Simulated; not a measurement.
# Ge4Pt2Nd2, PBE: a self-consistent calculation at fixed positions

Program: an electronic-structure code (development build), plane waves with its own PAW datasets. The cell is a known structure type with other elements put in, at an estimated volume. It was generated, and needn't be a real material.

## Input

Lengths are in Å, energies in eV and positions fractional. Keys for the starting density, mixing and convergence are left out.

```yaml
crystal:
  lattice:
    - [4.309605, 0.0, 0.0]
    - [2.154802, -8.581011, 0.0]
    - [0.0, 0.0, -4.229022]
  atoms:
    - { symbol: Ge, position: [0.4508, 0.0984, 0.75] }
    - { symbol: Ge, position: [0.5492, 0.9016, 0.25] }
    - { symbol: Ge, position: [0.7482, 0.5036, 0.75] }
    - { symbol: Ge, position: [0.2518, 0.4964, 0.25] }
    - { symbol: Pt, position: [0.3167, 0.3666, 0.75] }
    - { symbol: Pt, position: [0.6833, 0.6334, 0.25] }
    - { symbol: Nd, position: [0.105, 0.79, 0.75] }
    - { symbol: Nd, position: [0.895, 0.21, 0.25] }
kpoints:
  mp_grid: { grid: [4, 2, 4], shift: [0.5, 0.5, 0.0] }
magnetization:
  spin_polarized: false
scf:
  occupations: { method: fermi_dirac }
  lower_state_search: "off"
hamiltonian:
  pseudopotentials: { kind: paw }
  xc: pbe
basis:
  ecutwfc: 420
```

## Result

- Free energy: -56890.6509 eV per cell, -7111.3314 eV per atom (its zero depends on the PAW datasets)
- Energy extrapolated to zero smearing: -56890.0364 eV per cell
- Valence electrons: 120
- k-points at the start of the run: 12
- Spin: not polarised

Electrons near each atom are the smooth valence density's integral over a sphere (radii in Å: Ge 1.40, Pt 1.40, Nd 1.40). The spheres may overlap, only waves up to 11 Å⁻¹ are summed, and the values aren't ionic charges.

| Atom | Electrons |
|---|---|
| Ge 1 | 13.18 |
| Ge 2 | 13.18 |
| Ge 3 | 13.54 |
| Ge 4 | 13.54 |
| Pt 5 | 17.48 |
| Pt 6 | 17.48 |
| Nd 7 | 11.52 |
| Nd 8 | 11.52 |

Long-wave Fourier components of the smooth valence density, as the integral over the cell of the density times exp(-iG·r), in electrons:

| h k l | d, Å | Re | Im |
|---|---|---|---|
| 0 1 0 | 8.581 | -21.1 | 0.00 |
| 0 2 0 | 4.290 | 11.0 | 0.00 |
| 1 1 0 | 4.180 | -18.6 | 0.00 |
| 1 0 0 | 4.180 | -18.6 | 0.00 |
| 0 1 1 | 3.793 | 15.2 | 0.00 |
| 0 1 -1 | 3.793 | -15.2 | 0.00 |
| 1 -1 0 | 3.442 | 5.36 | 0.00 |
| 1 2 0 | 3.442 | 5.36 | 0.00 |
| 0 2 1 | 3.012 | -8.71 | 0.00 |
| 0 2 -1 | 3.012 | 8.71 | 0.00 |
| 1 0 1 | 2.973 | 14.1 | 0.00 |
| 1 0 -1 | 2.973 | -14.1 | 0.00 |
| 1 1 1 | 2.973 | -14.1 | 0.00 |
| 1 1 -1 | 2.973 | 14.1 | 0.00 |

This state isn't known to be the ground state. Spin polarisation was switched off, and a magnetic state may lie much lower.
